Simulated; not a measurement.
# F6MoEr, BLYP: a self-consistent calculation at fixed positions

Program: an electronic-structure code (development build), plane waves with its own PAW datasets. The cell is a known structure type with other elements put in, at an estimated volume. It was generated, and needn't be a real material.

## Input

Lengths are in Å, energies in eV and positions fractional. Keys for the starting density, mixing and convergence are left out.

```yaml
crystal:
  lattice:
    - [0.0, 4.172814, 4.172814]
    - [4.172814, 0.0, 4.172814]
    - [4.172814, 4.172814, 0.0]
  atoms:
    - { symbol: F, position: [0.788, 0.212, 0.212] }
    - { symbol: F, position: [0.212, 0.788, 0.212] }
    - { symbol: F, position: [0.212, 0.788, 0.788] }
    - { symbol: F, position: [0.788, 0.212, 0.788] }
    - { symbol: F, position: [0.212, 0.212, 0.788] }
    - { symbol: F, position: [0.788, 0.788, 0.212] }
    - { symbol: Mo, position: [0.0, 0.0, 0.0] }
    - { symbol: Er, position: [0.5, 0.5, 0.5] }
kpoints:
  mp_grid: { grid: [4, 4, 4], shift: [0.0, 0.0, 0.0] }
magnetization:
  spin_polarized: false
scf:
  occupations: { method: fermi_dirac, width: 0.0466 }
  lower_state_search: "off"
hamiltonian:
  pseudopotentials: { kind: paw }
  xc: blyp
basis:
  ecutwfc: 420
```

## Result

- Free energy: -21946.0395 eV per cell, -2743.2549 eV per atom (its zero depends on the PAW datasets)
- Energy extrapolated to zero smearing: -21945.9457 eV per cell
- Valence electrons: 78
- k-points at the start of the run: 8
- Spin: not polarised

Electrons near each atom are the smooth valence density's integral over a sphere (radii in Å: F 0.96, Mo 1.40, Er 1.40). The spheres may overlap, only waves up to 11 Å⁻¹ are summed, and the values aren't ionic charges.

| Atom | Electrons |
|---|---|
| F 1 | 6.86 |
| F 2 | 6.86 |
| F 3 | 6.86 |
| F 4 | 6.86 |
| F 5 | 6.86 |
| F 6 | 6.86 |
| Mo 7 | 15.68 |
| Er 8 | 19.99 |

Long-wave Fourier components of the smooth valence density, as its integral over the cell times exp(-iG·r), in electrons:

| h k l | d, Å | Re | Im |
|---|---|---|---|
| 0 0 1 | 4.818 | 1.52 | 0.00 |
| 0 1 0 | 4.818 | 1.52 | 0.00 |
| 1 0 0 | 4.818 | 1.52 | 0.00 |
| 1 1 1 | 4.818 | 1.52 | 0.00 |
| 0 1 1 | 4.173 | 40.8 | 0.00 |
| 1 0 1 | 4.173 | 40.8 | 0.00 |
| 1 1 0 | 4.173 | 40.8 | 0.00 |
| 0 1 -1 | 2.951 | 13.6 | 0.00 |
| 1 0 -1 | 2.951 | 13.6 | 0.00 |
| 1 1 2 | 2.951 | 13.6 | 0.00 |
| 1 -1 0 | 2.951 | 13.6 | 0.00 |
| 1 2 1 | 2.951 | 13.6 | 0.00 |
| 2 1 1 | 2.951 | 13.6 | 0.00 |
| 0 1 2 | 2.516 | -8.52 | 0.00 |

This state isn't known to be the ground state.
